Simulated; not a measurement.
# Zn2Bi4S8K2, PBE: a self-consistent calculation at fixed positions

Program: an electronic-structure code (development build), plane waves with its own PAW datasets. The cell is a known structure type with other elements put in, then strained and with its atoms displaced. It was generated, and needn't be a real material.

## Input

Lengths are in Å, energies in eV and positions fractional. Keys for the starting density, mixing and convergence are left out.

```yaml
crystal:
  lattice:
    - [4.034622, 0.166979, 0.012772]
    - [1.731846, -6.683866, 0.028451]
    - [-0.045219, 0.045697, -13.509443]
  atoms:
    - { symbol: Zn, position: [0.149651, 0.70473, 0.521134] }
    - { symbol: Zn, position: [0.862145, 0.311819, 0.016834] }
    - { symbol: Bi, position: [0.413661, 0.225693, 0.818037] }
    - { symbol: Bi, position: [0.671773, 0.759642, 0.323919] }
    - { symbol: S, position: [0.267826, 0.462162, 0.358545] }
    - { symbol: S, position: [0.719061, 0.515489, 0.866671] }
    - { symbol: S, position: [0.26773, 0.470681, 0.643624] }
    - { symbol: S, position: [0.740677, 0.532426, 0.139464] }
    - { symbol: Bi, position: [0.646872, 0.707713, 0.705036] }
    - { symbol: Bi, position: [0.334724, 0.326472, 0.207934] }
    - { symbol: S, position: [0.016741, 0.982398, 0.789218] }
    - { symbol: S, position: [0.991156, 0.022778, 0.281397] }
    - { symbol: K, position: [0.094427, 0.787254, 0.996006] }
    - { symbol: K, position: [0.86837, 0.218446, 0.496681] }
    - { symbol: S, position: [0.412221, 0.160779, 0.986191] }
    - { symbol: S, position: [0.573885, 0.862542, 0.506596] }
kpoints:
  mp_grid: { grid: [5, 3, 2], shift: [0.0, 0.0, 0.0] }
magnetization:
  spin_polarized: false
scf:
  occupations: { method: fermi_dirac }
  lower_state_search: "off"
hamiltonian:
  pseudopotentials: { kind: paw }
  xc: pbe
basis:
  ecutwfc: 420
```

## Result

- Free energy: -66521.0127 eV per cell, -4157.5633 eV per atom (its zero depends on the PAW datasets)
- Energy extrapolated to zero smearing: -66520.9328 eV per cell
- Valence electrons: 150
- k-points at the start of the run: 16
- Spin: not polarised

Electrons near each atom are the smooth valence density's integral over a sphere (radii in Å: Zn 1.40, Bi 1.40, S 1.32, K 1.40). The spheres may overlap, only waves up to 11 Å⁻¹ are summed, and the values aren't ionic charges.

| Atom | Electrons |
|---|---|
| Zn 1 | 11.52 |
| Zn 2 | 11.60 |
| Bi 3 | 12.96 |
| Bi 4 | 12.80 |
| S 5 | 5.56 |
| S 6 | 5.43 |
| S 7 | 5.41 |
| S 8 | 5.48 |
| Bi 9 | 12.79 |
| Bi 10 | 13.00 |
| S 11 | 5.36 |
| S 12 | 5.30 |
| K 13 | 7.86 |
| K 14 | 7.86 |
| S 15 | 5.60 |
| S 16 | 5.50 |

Long-wave Fourier components of the smooth valence density, as its integral over the cell times exp(-iG·r), in electrons:

| h k l | d, Å | Re | Im |
|---|---|---|---|
| 0 0 1 | 13.509 | -0.09 | 1.09 |
| 0 0 2 | 6.755 | -4.27 | 7.25 |
| 0 1 0 | 6.750 | -14.4 | 0.21 |
| 0 1 -1 | 6.055 | 1.80 | -31.4 |
| 0 1 1 | 6.021 | -5.13 | -23.9 |
| 0 1 -2 | 4.791 | -0.17 | -11.3 |
| 0 1 2 | 4.758 | 4.41 | 11.7 |
| 0 0 3 | 4.503 | 0.84 | 2.38 |
| 1 0 0 | 3.947 | -4.03 | 3.10 |
| 1 0 -1 | 3.794 | 1.15 | 7.08 |
| 1 0 1 | 3.784 | 0.15 | -2.84 |
| 1 1 0 | 3.771 | -6.54 | 3.88 |
| 0 1 -3 | 3.758 | -3.36 | 19.1 |
| 0 1 3 | 3.734 | 0.23 | 17.3 |

This state isn't known to be the ground state.
